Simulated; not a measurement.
# Zn3Y, r2SCAN: a self-consistent calculation at fixed positions

Program: an electronic-structure code (development build), plane waves with its own PAW datasets. The cell is a known structure type with other elements put in, at an estimated volume, with no exact symmetry. It was generated, and needn't be a real material.

## Input

Lengths are in Å, energies in eV and positions fractional. Keys for the starting density, mixing and convergence are left out.

```yaml
crystal:
  lattice:
    - [4.02885377, 0.05790402, -0.01691057]
    - [0.05790402, 4.02695495, -0.02556075]
    - [-0.01691057, -0.02556075, 3.94236796]
  atoms:
    - { symbol: Zn, position: [0.003769, 0.466924, 0.503905] }
    - { symbol: Zn, position: [0.571749, 0.932357, 0.557747] }
    - { symbol: Zn, position: [0.492608, 0.539902, 0.024574] }
    - { symbol: "Y", position: [0.018523, 0.971068, 0.968431] }
kpoints:
  mp_grid: { grid: [5, 5, 5], shift: [0.0, 0.5, 0.0] }
magnetization:
  spin_polarized: false
scf:
  occupations: { method: fermi_dirac, width: 0.0208 }
  lower_state_search: "off"
hamiltonian:
  pseudopotentials: { kind: paw }
  xc: r2scan
basis:
  ecutwfc: 500
```

## Result

- Free energy: -13836.0620 eV per cell, -3459.0155 eV per atom (its zero depends on the PAW datasets)
- Energy extrapolated to zero smearing: -13836.0595 eV per cell
- Valence electrons: 47
- k-points at the start of the run: 63
- Spin: not polarised

Electrons near each atom are the smooth valence density's integral over a sphere (radii in Å: Zn 1.40, Y 1.40). The spheres may overlap, only waves up to 11 Å⁻¹ are summed, and the values aren't ionic charges.

| Atom | Electrons |
|---|---|
| Zn 1 | 11.43 |
| Zn 2 | 11.61 |
| Zn 3 | 11.48 |
| Y 4 | 9.26 |

Long-wave Fourier components of the smooth valence density, as its integral over the cell times exp(-iG·r), in electrons:

| h k l | d, Å | Re | Im |
|---|---|---|---|
| 1 0 0 | 4.027 | -1.70 | 2.73 |
| 0 1 0 | 4.026 | -3.10 | 5.70 |
| 0 0 1 | 3.942 | -2.31 | 3.57 |
| 1 1 0 | 2.889 | -3.31 | -2.63 |
| 0 1 -1 | 2.834 | -1.04 | -3.17 |
| 1 0 -1 | 2.829 | -3.40 | -3.87 |
| 1 -1 0 | 2.807 | -0.71 | 9.12 |
| 1 0 1 | 2.806 | -5.85 | -4.30 |
| 0 1 1 | 2.799 | -3.12 | 6.00 |
| 1 1 -1 | 2.347 | 24.7 | 3.01 |
| 1 1 1 | 2.314 | 23.8 | -3.19 |
| 1 -1 1 | 2.290 | 19.7 | -7.80 |
| 1 -1 -1 | 2.283 | 22.5 | -3.47 |
| 2 0 0 | 2.014 | 19.5 | -5.38 |

This state isn't known to be the ground state.
